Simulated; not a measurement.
# NH3, r2SCAN: a self-consistent calculation at fixed positions

Program: an electronic-structure code (development build), plane waves with its own PAW datasets. The system is an isolated atom, molecule or cluster in a periodic box.

## Input

Lengths are in Å, energies in eV and positions fractional. Keys for the starting density, mixing and convergence are left out.

```yaml
crystal:
  lattice:
    - [8.917653, 0.0, 0.0]
    - [0.0, 8.437337, 0.0]
    - [0.0, 0.0, 8.622308]
  atoms:
    - { symbol: "N", position: [0.517790465, 0.454816164, 0.48313293] }
    - { symbol: H, position: [0.555481241, 0.560525952, 0.430046154] }
    - { symbol: H, position: [0.584196568, 0.439474048, 0.569953846] }
    - { symbol: H, position: [0.415803432, 0.484577851, 0.524404412] }
kpoints:
  mp_grid: { grid: [1, 1, 1], shift: [0.0, 0.0, 0.0] }
magnetization:
  spin_polarized: false
scf:
  occupations: { method: fermi_dirac }
  lower_state_search: "off"
hamiltonian:
  pseudopotentials: { kind: paw }
  xc: r2scan
basis:
  ecutwfc: 500
```

## Result

- Free energy: -433.5516 eV per cell, -108.3879 eV per atom (its zero depends on the PAW datasets)
- Energy extrapolated to zero smearing: -433.5516 eV per cell
- Valence electrons: 8
- k-points at the start of the run: 1
- Spin: not polarised

Electrons near each atom are the smooth valence density's integral over a sphere (radii in Å: N 1.02, H 0.66). The spheres may overlap, only waves up to 11 Å⁻¹ are summed, and the values aren't ionic charges.

| Atom | Electrons |
|---|---|
| N 1 | 5.48 |
| H 2 | 0.90 |
| H 3 | 1.07 |
| H 4 | 0.98 |

Long-wave Fourier components of the smooth valence density, as its integral over the cell times exp(-iG·r), in electrons:

| h k l | d, Å | Re | Im |
|---|---|---|---|
| 1 0 0 | 8.918 | -7.34 | 0.85 |
| 0 0 1 | 8.622 | -7.37 | -0.48 |
| 0 1 0 | 8.437 | -7.19 | -1.58 |
| 1 0 1 | 6.199 | 6.84 | -0.27 |
| 1 0 -1 | 6.199 | 6.71 | -1.24 |
| 1 1 0 | 6.129 | 6.77 | 0.72 |
| 1 -1 0 | 6.129 | 6.44 | -2.20 |
| 0 1 1 | 6.030 | 6.65 | 1.89 |
| 0 1 -1 | 6.030 | 6.64 | 1.06 |
| 1 1 1 | 4.995 | -6.32 | -1.07 |
| 1 1 -1 | 4.995 | -6.20 | -0.35 |
| 1 -1 1 | 4.995 | -6.03 | 1.55 |
| 1 -1 -1 | 4.995 | -5.89 | 2.49 |
| 2 0 0 | 4.459 | 5.67 | -1.43 |

This state isn't known to be the ground state.
